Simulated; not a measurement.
# TiCl2, HSE06: a self-consistent calculation at fixed positions

Program: an electronic-structure code (development build), plane waves with its own PAW datasets. The cell is a known structure type with other elements put in, at an estimated volume. It was generated, and needn't be a real material.

## Input

Lengths are in Å, energies in eV and positions fractional. Keys for the starting density, mixing and convergence are left out.

```yaml
crystal:
  lattice:
    - [1.814828, -3.143371, 0.0]
    - [-1.814828, 1.047787, 5.950424]
    - [-1.814828, -3.143371, 0.0]
  atoms:
    - { symbol: Ti, position: [0.0, 0.0, 0.0], spin: 1.0 }
    - { symbol: Cl, position: [0.5, 0.75, 0.75] }
    - { symbol: Cl, position: [0.5, 0.25, 0.25] }
kpoints:
  mp_grid: { grid: [4, 2, 4], shift: [0, 0, 0] }
magnetization:
  spin_polarized: true
scf:
  occupations: { method: cold, width: 0.0185 }
hamiltonian:
  pseudopotentials: { kind: paw }
  xc: hse06
basis:
  ecutwfc: 420
```

## Result

The hybrid ran on the mesh above. Its free energy and density were then corrected to a 6×3×6 mesh, by adding the change that a PBE run showed between the two meshes.

- Free energy: -4664.5056 eV per cell, -1554.8352 eV per atom (its zero depends on the PAW datasets)
- Valence electrons: 26
- k-points at the start of the run: 14
- Spin: collinear
- Total spin moment of the cell: about 2.0 μB

Electrons near each atom are the smooth valence density's integral over a sphere (radii in Å: Ti 1.40, Cl 1.28). The spheres may overlap, only waves up to 11 Å⁻¹ are summed, and the values aren't ionic charges. The spin moments are the program's own, from other spheres that don't overlap.

| Atom | Electrons | Spin moment, μB |
|---|---|---|
| Ti 1 | 10.72 | 1.57 |
| Cl 2 | 6.29 | 0.01 |
| Cl 3 | 6.29 | 0.01 |

Long-wave Fourier components of the smooth valence density, as its integral over the cell times exp(-iG·r), in electrons:

| h k l | d, Å | Re | Im |
|---|---|---|---|
| 0 1 0 | 5.950 | 10.2 | 0.00 |
| 0 0 1 | 3.096 | 7.42 | 0.00 |
| 1 0 1 | 3.096 | 7.42 | 0.00 |
| 1 -1 0 | 3.096 | 7.43 | 0.00 |
| 0 2 0 | 2.975 | 0.41 | 0.00 |
| 0 1 1 | 2.965 | 0.32 | 0.00 |
| 1 -1 1 | 2.965 | 0.32 | 0.00 |
| 1 0 0 | 2.965 | 0.33 | 0.00 |
| 0 1 -1 | 2.570 | 11.9 | 0.00 |
| 1 1 1 | 2.570 | 11.9 | 0.00 |
| 1 -2 0 | 2.570 | 11.9 | 0.00 |
| 0 2 1 | 2.359 | 5.91 | 0.00 |
| 1 1 0 | 2.359 | 5.91 | 0.00 |
| 1 -2 1 | 2.359 | 5.91 | 0.00 |

This state isn't known to be the ground state.
